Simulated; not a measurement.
# Rh2Hf4, a composed functional: a self-consistent calculation at fixed positions

Program: an electronic-structure code (development build), plane waves with its own PAW datasets. The cell is a known structure type with other elements put in, at an estimated volume. It was generated, and needn't be a real material.

## Input

Lengths are in Å, energies in eV and positions fractional. Keys for the starting density, mixing and convergence are left out.

```yaml
crystal:
  lattice:
    - [-3.28409576, 3.28409576, 2.69290706]
    - [3.28409576, -3.28409576, 2.69290706]
    - [3.28409576, 3.28409576, -2.69290706]
  atoms:
    - { symbol: Rh, position: [0.25, 0.25, 0.0] }
    - { symbol: Rh, position: [0.75, 0.75, 0.0] }
    - { symbol: Hf, position: [0.663, 0.163, 0.826] }
    - { symbol: Hf, position: [0.163, 0.337, 0.5] }
    - { symbol: Hf, position: [0.337, 0.837, 0.174] }
    - { symbol: Hf, position: [0.837, 0.663, 0.5] }
kpoints:
  mp_grid: { grid: [4, 4, 4], shift: [0.5, 0.5, 0.5] }
magnetization:
  spin_polarized: false
scf:
  occupations: { method: fermi_dirac }
  lower_state_search: "off"
hamiltonian:
  pseudopotentials: { kind: paw }
  xc: { exchange: r2scan, correlation: pbe }
basis:
  ecutwfc: 500
```

## Result

- Free energy: -75756.1187 eV per cell, -12626.0198 eV per atom (its zero depends on the PAW datasets)
- Energy extrapolated to zero smearing: -75755.9816 eV per cell
- Valence electrons: 138
- k-points at the start of the run: 11
- Spin: not polarised

Electrons near each atom are the smooth valence density's integral over a sphere (radii in Å: Rh 1.40, Hf 1.40). The spheres may overlap, only waves up to 11 Å⁻¹ are summed, and the values aren't ionic charges.

| Atom | Electrons |
|---|---|
| Rh 1 | 16.60 |
| Rh 2 | 16.60 |
| Hf 3 | 23.94 |
| Hf 4 | 23.94 |
| Hf 5 | 23.94 |
| Hf 6 | 23.94 |

Long-wave Fourier components of the smooth valence density, as the integral over the cell of the density times exp(-iG·r), in electrons:

| h k l | d, Å | Re | Im |
|---|---|---|---|
| 0 0 1 | 4.644 | 4.50 | 0.00 |
| 1 -1 0 | 4.644 | 4.50 | 0.00 |
| 1 -1 -1 | 3.284 | -10.6 | 0.00 |
| 1 -1 1 | 3.284 | -10.6 | 0.00 |
| 1 1 -1 | 2.693 | 44.7 | 0.00 |
| 2 -1 0 | 2.579 | 47.1 | 0.00 |
| 2 -1 -1 | 2.579 | -47.1 | 0.00 |
| 0 1 1 | 2.579 | 47.1 | 0.00 |
| 0 1 -2 | 2.579 | -47.1 | 0.00 |
| 1 0 1 | 2.579 | -47.1 | 0.00 |
| 1 0 -2 | 2.579 | 47.1 | 0.00 |
| 1 -2 0 | 2.579 | -47.1 | 0.00 |
| 1 -2 1 | 2.579 | 47.1 | 0.00 |
| 0 2 -1 | 2.330 | -31.7 | 0.00 |

This state isn't known to be the ground state.
